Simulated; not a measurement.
# La2Os4, PBE: a self-consistent calculation at fixed positions

Program: an electronic-structure code (development build), plane waves with its own PAW datasets. The cell is strained, with displaced atoms. It was generated, and needn't be a real material.

## Input

Lengths are in Å, energies in eV and positions fractional. Keys for the starting density, mixing and convergence are left out.

```yaml
crystal:
  lattice:
    - [-0.016686, 3.83523, 3.893504]
    - [4.045187, -0.060398, 3.937216]
    - [3.986845, 3.820601, -0.002057]
  atoms:
    - { symbol: La, position: [0.985543, 0.024463, 0.037818] }
    - { symbol: La, position: [0.280584, 0.242174, 0.242815] }
    - { symbol: Os, position: [0.581416, 0.672981, 0.57547] }
    - { symbol: Os, position: [0.107284, 0.660534, 0.558765] }
    - { symbol: Os, position: [0.672215, 0.540451, 0.149614] }
    - { symbol: Os, position: [0.625158, 0.097772, 0.643189] }
kpoints:
  mp_grid: { grid: [4, 4, 4], shift: [0.0, 0.5, 0.5] }
magnetization:
  spin_polarized: false
scf:
  occupations: { method: fermi_dirac, width: 0.0449 }
  lower_state_search: "off"
hamiltonian:
  pseudopotentials: { kind: paw }
  xc: pbe
basis:
  ecutwfc: 420
```

## Result

- Free energy: -58036.7931 eV per cell, -9672.7988 eV per atom (its zero depends on the PAW datasets)
- Energy extrapolated to zero smearing: -58036.7634 eV per cell
- Valence electrons: 86
- k-points at the start of the run: 32
- Spin: not polarised

Electrons near each atom are the smooth valence density's integral over a sphere (radii in Å: La 1.40, Os 1.40). The spheres may overlap, only waves up to 11 Å⁻¹ are summed, and the values aren't ionic charges.

| Atom | Electrons |
|---|---|
| La 1 | 8.52 |
| La 2 | 8.44 |
| Os 3 | 14.83 |
| Os 4 | 14.86 |
| Os 5 | 14.89 |
| Os 6 | 14.82 |

Long-wave Fourier components of the smooth valence density, as its integral over the cell times exp(-iG·r), in electrons:

| h k l | d, Å | Re | Im |
|---|---|---|---|
| 0 1 0 | 4.602 | -7.07 | 9.49 |
| 1 0 0 | 4.534 | -10.1 | 11.9 |
| 0 0 1 | 4.513 | -15.9 | 1.29 |
| 1 1 1 | 4.508 | -8.75 | -13.9 |
| 0 1 1 | 4.024 | -3.03 | -3.52 |
| 1 1 0 | 3.916 | 1.74 | 0.57 |
| 1 0 1 | 3.857 | 4.19 | -0.71 |
| 1 2 1 | 2.821 | 5.33 | 1.99 |
| 1 -1 0 | 2.811 | 3.26 | -2.98 |
| 1 0 -1 | 2.792 | 7.02 | 4.60 |
| 0 1 -1 | 2.764 | 5.79 | -17.0 |
| 1 1 2 | 2.759 | 5.60 | -1.02 |
| 2 1 1 | 2.732 | 8.12 | -10.7 |
| 0 2 1 | 2.433 | 17.7 | 8.42 |

This state isn't known to be the ground state.
